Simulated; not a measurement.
# Pd4Bi7In, a composed functional: a self-consistent calculation at fixed positions

Program: an electronic-structure code (development build), plane waves with its own PAW datasets. The cell is a crystal's, with a point defect. It was generated, and needn't be a real material.

## Input

Lengths are in Å, energies in eV and positions fractional. Keys for the starting density, mixing and convergence are left out.

```yaml
crystal:
  lattice:
    - [-6.961091, -0.019059, 5.32527]
    - [3.507725, -3.530931, 2.710181]
    - [3.501131, 3.498682, 2.676954]
  atoms:
    - { symbol: Pd, position: [0.123262, 0.138634, 0.133403] }
    - { symbol: Pd, position: [0.622524, 0.627729, 0.611181] }
    - { symbol: Pd, position: [0.378241, 0.352985, 0.379267] }
    - { symbol: Pd, position: [0.871412, 0.878595, 0.878701] }
    - { symbol: Bi, position: [0.413267, 0.939766, 0.243621] }
    - { symbol: Bi, position: [0.927275, 0.426026, 0.770674] }
    - { symbol: Bi, position: [0.328698, 0.481261, 0.837024] }
    - { symbol: Bi, position: [0.83638, 0.006183, 0.328435] }
    - { symbol: Bi, position: [0.080244, 0.56747, 0.251109] }
    - { symbol: In, position: [0.577903, 0.087793, 0.735814] }
    - { symbol: Bi, position: [0.160566, 0.995199, 0.667901] }
    - { symbol: Bi, position: [0.654242, 0.489513, 0.175016] }
kpoints:
  mp_grid: { grid: [2, 4, 4], shift: [0.5, 0.0, 0.5] }
magnetization:
  spin_polarized: false
scf:
  occupations: { method: fermi_dirac }
  lower_state_search: "off"
hamiltonian:
  pseudopotentials: { kind: paw }
  xc: { exchange: { rpw86: 0.58, slater: 0.42 }, correlation: lda }
basis:
  ecutwfc: 420
```

## Result

- Free energy: -120106.0091 eV per cell, -10008.8341 eV per atom (its zero depends on the PAW datasets)
- Energy extrapolated to zero smearing: -120105.9279 eV per cell
- Valence electrons: 190
- k-points at the start of the run: 16
- Spin: not polarised

Electrons near each atom are the smooth valence density's integral over a sphere (radii in Å: Pd 1.40, Bi 1.40, In 1.40). The spheres may overlap, only waves up to 11 Å⁻¹ are summed, and the values aren't ionic charges.

| Atom | Electrons |
|---|---|
| Pd 1 | 17.55 |
| Pd 2 | 17.41 |
| Pd 3 | 17.55 |
| Pd 4 | 17.42 |
| Bi 5 | 12.94 |
| Bi 6 | 12.94 |
| Bi 7 | 12.93 |
| Bi 8 | 12.93 |
| Bi 9 | 12.94 |
| In 10 | 11.52 |
| Bi 11 | 12.93 |
| Bi 12 | 12.93 |

Long-wave Fourier components of the smooth valence density, as its integral over the cell times exp(-iG·r), in electrons:

| h k l | d, Å | Re | Im |
|---|---|---|---|
| 1 0 0 | 8.464 | 1.49 | -2.15 |
| 0 1 0 | 5.450 | -0.20 | -6.30 |
| 0 0 1 | 5.404 | -0.48 | -3.47 |
| 1 -1 0 | 4.959 | 39.9 | -1.61 |
| 1 0 -1 | 4.950 | 38.0 | -2.25 |
| 1 -1 -1 | 4.284 | -0.57 | 2.96 |
| 1 1 0 | 4.280 | -4.63 | 1.45 |
| 0 1 1 | 4.269 | -6.09 | -1.97 |
| 1 0 1 | 4.241 | 4.17 | 1.19 |
| 2 0 0 | 4.232 | 3.94 | -0.43 |
| 2 0 -1 | 3.644 | 0.33 | 4.24 |
| 2 -1 0 | 3.638 | -3.83 | 6.63 |
| 0 1 -1 | 3.515 | 17.4 | 0.31 |
| 2 -1 -1 | 3.492 | 11.5 | -0.16 |

This state isn't known to be the ground state.
